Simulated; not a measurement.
# K5Br2H3, a composed functional: a self-consistent calculation at fixed positions

Program: an electronic-structure code (development build), plane waves with its own PAW datasets. The cell is a stack of two films. It was generated, and needn't be a real material.

## Input

Lengths are in Å, energies in eV and positions fractional. Keys for the starting density, mixing and convergence are left out.

```yaml
crystal:
  lattice:
    - [4.248574, -0.006498, 0.107792]
    - [2.129914, -3.718579, -0.030686]
    - [0.432603, 0.391969, 16.754416]
  atoms:
    - { symbol: K, position: [0.812685, 0.609648, 0.057086] }
    - { symbol: K, position: [0.139466, 0.973519, 0.316818] }
    - { symbol: Br, position: [0.498521, 0.27182, 0.185249] }
    - { symbol: Br, position: [0.842828, 0.572076, 0.440955] }
    - { symbol: K, position: [0.091268, 0.807848, 0.540345] }
    - { symbol: K, position: [0.380225, 0.189219, 0.701523] }
    - { symbol: K, position: [0.754421, 0.49392, 0.871188] }
    - { symbol: H, position: [0.726509, 0.519056, 0.626248] }
    - { symbol: H, position: [0.050183, 0.882278, 0.792872] }
    - { symbol: H, position: [0.373479, 0.172965, 0.945888] }
kpoints:
  mp_grid: { grid: [5, 5, 1], shift: [0.0, 0.5, 0.5] }
magnetization:
  spin_polarized: false
scf:
  occupations: { method: fermi_dirac }
  lower_state_search: "off"
hamiltonian:
  pseudopotentials: { kind: paw }
  xc: { exchange: r2scan, correlation: pbe }
basis:
  ecutwfc: 500
```

## Result

- Free energy: -13353.9032 eV per cell, -1335.3903 eV per atom (its zero depends on the PAW datasets)
- Energy extrapolated to zero smearing: -13353.9032 eV per cell
- Valence electrons: 62
- k-points at the start of the run: 13
- Spin: not polarised

Electrons near each atom are the smooth valence density's integral over a sphere (radii in Å: K 1.40, Br 1.40, H 0.66). The spheres may overlap, only waves up to 11 Å⁻¹ are summed, and the values aren't ionic charges.

| Atom | Electrons |
|---|---|
| K 1 | 7.83 |
| K 2 | 7.85 |
| Br 3 | 6.16 |
| Br 4 | 6.27 |
| K 5 | 7.99 |
| K 6 | 7.84 |
| K 7 | 7.85 |
| H 8 | 0.62 |
| H 9 | 0.61 |
| H 10 | 0.60 |

Long-wave Fourier components of the smooth valence density, as its integral over the cell times exp(-iG·r), in electrons:

| h k l | d, Å | Re | Im |
|---|---|---|---|
| 0 0 1 | 16.725 | -3.56 | -0.84 |
| 0 0 2 | 8.362 | 0.89 | 0.07 |
| 0 0 3 | 5.575 | -1.88 | -0.96 |
| 0 0 4 | 4.181 | -0.83 | -3.20 |
| 0 1 0 | 3.712 | -4.35 | 2.29 |
| 1 1 0 | 3.692 | -4.23 | -4.96 |
| 1 0 0 | 3.677 | 5.21 | 2.87 |
| 0 1 -1 | 3.660 | -11.6 | -1.35 |
| 1 0 1 | 3.643 | -7.63 | 7.17 |
| 1 1 1 | 3.622 | -7.34 | -9.29 |
| 1 1 -1 | 3.589 | -6.57 | 0.05 |
| 0 1 1 | 3.589 | -6.08 | -7.99 |
| 1 0 -1 | 3.542 | -5.74 | 14.1 |
| 1 0 2 | 3.453 | 6.22 | 14.8 |

This state isn't known to be the ground state.
